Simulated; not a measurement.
# FeSnAg2S4, BLYP with spin-orbit coupling: a self-consistent calculation at fixed positions

Program: an electronic-structure code (development build), plane waves with its own PAW datasets. The cell is strained, with displaced atoms. It was generated, and needn't be a real material.

## Input

Lengths are in Å, energies in eV and positions fractional. Keys for the starting density, mixing and convergence are left out.

```yaml
crystal:
  lattice:
    - [-0.000184, 5.764394, 0.000751]
    - [5.762179, -0.000184, 0.000955]
    - [2.880086, 2.881388, -5.501829]
  atoms:
    - { symbol: Fe, position: [0.002029, 2.1e-05, 0.999779] }
    - { symbol: Sn, position: [0.485201, 0.479406, 0.004826] }
    - { symbol: Ag, position: [0.264532, 0.753618, 0.512322] }
    - { symbol: Ag, position: [0.743612, 0.232054, 0.507253] }
    - { symbol: S, position: [0.364618, 0.39683, 0.728286] }
    - { symbol: S, position: [0.639478, 0.135273, 0.25026] }
    - { symbol: S, position: [0.883071, 0.896856, 0.742253] }
    - { symbol: S, position: [0.127726, 0.648356, 0.236565] }
kpoints:
  mp_grid: { grid: [4, 4, 3], shift: [0.0, 0.0, 0.5] }
magnetization:
  noncollinear: true
  spin_orbit: true
scf:
  occupations: { method: fermi_dirac }
hamiltonian:
  pseudopotentials: { kind: paw_fr }
  xc: blyp
basis:
  ecutwfc: 420
```

## Result

- Free energy: -29374.1213 eV per cell, -3671.7652 eV per atom (its zero depends on the PAW datasets)
- Energy extrapolated to zero smearing: -29373.9729 eV per cell
- Valence electrons: 92
- k-points at the start of the run: 26
- Spin: spinor wavefunctions, with every site's spin moment under 0.01 μB

Electrons near each atom are the smooth valence density's integral over a sphere (radii in Å: Fe 1.40, Sn 1.40, Ag 1.40, S 1.32). The spheres may overlap, only waves up to 11 Å⁻¹ are summed, and the values aren't ionic charges.

| Atom | Electrons |
|---|---|
| Fe 1 | 15.34 |
| Sn 2 | 12.25 |
| Ag 3 | 18.27 |
| Ag 4 | 18.23 |
| S 5 | 5.49 |
| S 6 | 5.44 |
| S 7 | 5.38 |
| S 8 | 5.33 |

Long-wave Fourier components of the smooth valence density, as its integral over the cell times exp(-iG·r), in electrons:

| h k l | d, Å | Re | Im |
|---|---|---|---|
| 0 0 1 | 5.503 | -7.89 | 1.70 |
| 1 0 0 | 5.107 | 1.43 | -1.29 |
| 1 0 1 | 5.106 | 6.63 | -0.89 |
| 0 1 0 | 5.106 | 5.46 | -1.07 |
| 0 1 1 | 5.104 | 0.51 | -0.71 |
| 1 -1 0 | 4.075 | -7.02 | 2.30 |
| 1 1 1 | 4.075 | -6.83 | 2.38 |
| 1 1 0 | 3.276 | 48.7 | 14.2 |
| 1 -1 1 | 3.275 | 45.2 | 7.60 |
| 1 -1 -1 | 3.275 | 47.7 | -12.6 |
| 1 1 2 | 3.274 | 46.6 | -13.5 |
| 1 0 -1 | 3.095 | 4.58 | -1.23 |
| 0 1 -1 | 3.095 | 2.00 | -0.98 |
| 1 0 2 | 3.095 | -0.27 | -0.04 |

A later search on this cell and these settings reached a state 166 meV per atom lower, so the state above isn't the ground state.
